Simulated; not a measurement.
# Lu2V2O8, PBE +U: a self-consistent calculation at fixed positions

Program: an electronic-structure code (development build), plane waves with its own PAW datasets. The cell is a slab in vacuum. It was generated, and needn't be a real material.

## Input

Lengths are in Å, energies in eV and positions fractional. Keys for the starting density, mixing and convergence are left out.

```yaml
crystal:
  lattice:
    - [6.033177, 0.0, 0.0]
    - [-0.911205, 9.48714, 0.0]
    - [0.0, 0.0, 10.24055]
  atoms:
    - { symbol: Lu, position: [0.551179, 0.670895, 0.249367] }
    - { symbol: Lu, position: [0.080885, 0.812585, 0.03516] }
    - { symbol: V, position: [0.394751, 0.051001, 0.174667], spin: 2.0 }
    - { symbol: V, position: [0.23625, 0.432304, 0.107847], spin: 2.0 }
    - { symbol: O, position: [0.412571, 0.873072, 0.184713] }
    - { symbol: O, position: [0.901954, 0.839132, 0.235502] }
    - { symbol: O, position: [0.171317, 0.069311, 0.079422] }
    - { symbol: O, position: [0.996097, 0.345554, 0.164894] }
    - { symbol: O, position: [0.225933, 0.608601, 0.100726] }
    - { symbol: O, position: [0.641747, 0.137454, 0.118819] }
    - { symbol: O, position: [0.456253, 0.416652, 0.209433] }
    - { symbol: O, position: [0.731264, 0.644018, 0.045836] }
kpoints:
  mp_grid: { grid: [3, 2, 1], shift: [0.5, 0.5, 0.0] }
magnetization:
  spin_polarized: true
scf:
  occupations: { method: fermi_dirac }
hamiltonian:
  pseudopotentials: { kind: paw }
  xc: pbe
  hubbard:
    projectors: all-electron-ortho-atomic
    sites: [{ species: V, l: d, u_eff: 2.14 }]
total_charge: 1
basis:
  ecutwfc: 420
```

## Result

- Free energy: -39824.0172 eV per cell, -3318.6681 eV per atom (its zero depends on the PAW datasets)
- Energy extrapolated to zero smearing: -39823.9843 eV per cell
- Valence electrons: 123
- k-points at the start of the run: 3
- Spin: collinear
- Total spin moment of the cell: about -1.0 μB

Electrons near each atom are the smooth valence density's integral over a sphere (radii in Å: Lu 1.40, V 1.40, O 0.95). The spheres may overlap, only waves up to 11 Å⁻¹ are summed, and the values aren't ionic charges. The spin moments are the program's own, from other spheres that don't overlap.

| Atom | Electrons | Spin moment, μB |
|---|---|---|
| Lu 1 | 22.61 | 0.01 |
| Lu 2 | 22.61 | 0.01 |
| V 3 | 13.89 | 0.01 |
| V 4 | 14.01 | 0.01 |
| O 5 | 5.72 | 0.00 |
| O 6 | 5.38 | -0.49 |
| O 7 | 5.63 | -0.01 |
| O 8 | 5.52 | -0.01 |
| O 9 | 5.74 | 0.00 |
| O 10 | 5.50 | -0.01 |
| O 11 | 5.62 | 0.00 |
| O 12 | 5.38 | -0.51 |

Long-wave Fourier components of the smooth valence density, as its integral over the cell times exp(-iG·r), in electrons:

| h k l | d, Å | Re | Im |
|---|---|---|---|
| 0 0 1 | 10.241 | 65.8 | -81.7 |
| 0 1 0 | 9.487 | -1.97 | 36.3 |
| 0 1 1 | 6.960 | 23.9 | 21.3 |
| 0 1 -1 | 6.960 | -15.1 | 10.9 |
| 1 0 0 | 6.005 | -9.83 | -22.5 |
| 1 -1 0 | 5.309 | 12.1 | -5.36 |
| 1 0 1 | 5.180 | 4.55 | 1.23 |
| 1 0 -1 | 5.180 | 24.1 | -45.8 |
| 0 0 2 | 5.120 | -13.1 | -60.0 |
| 1 1 0 | 4.868 | 4.74 | -1.79 |
| 0 2 0 | 4.744 | -10.2 | -1.13 |
| 1 -1 1 | 4.713 | 6.55 | -28.1 |
| 1 -1 -1 | 4.713 | -12.8 | -5.12 |
| 0 1 2 | 4.506 | 8.39 | -1.81 |

This state isn't known to be the ground state.
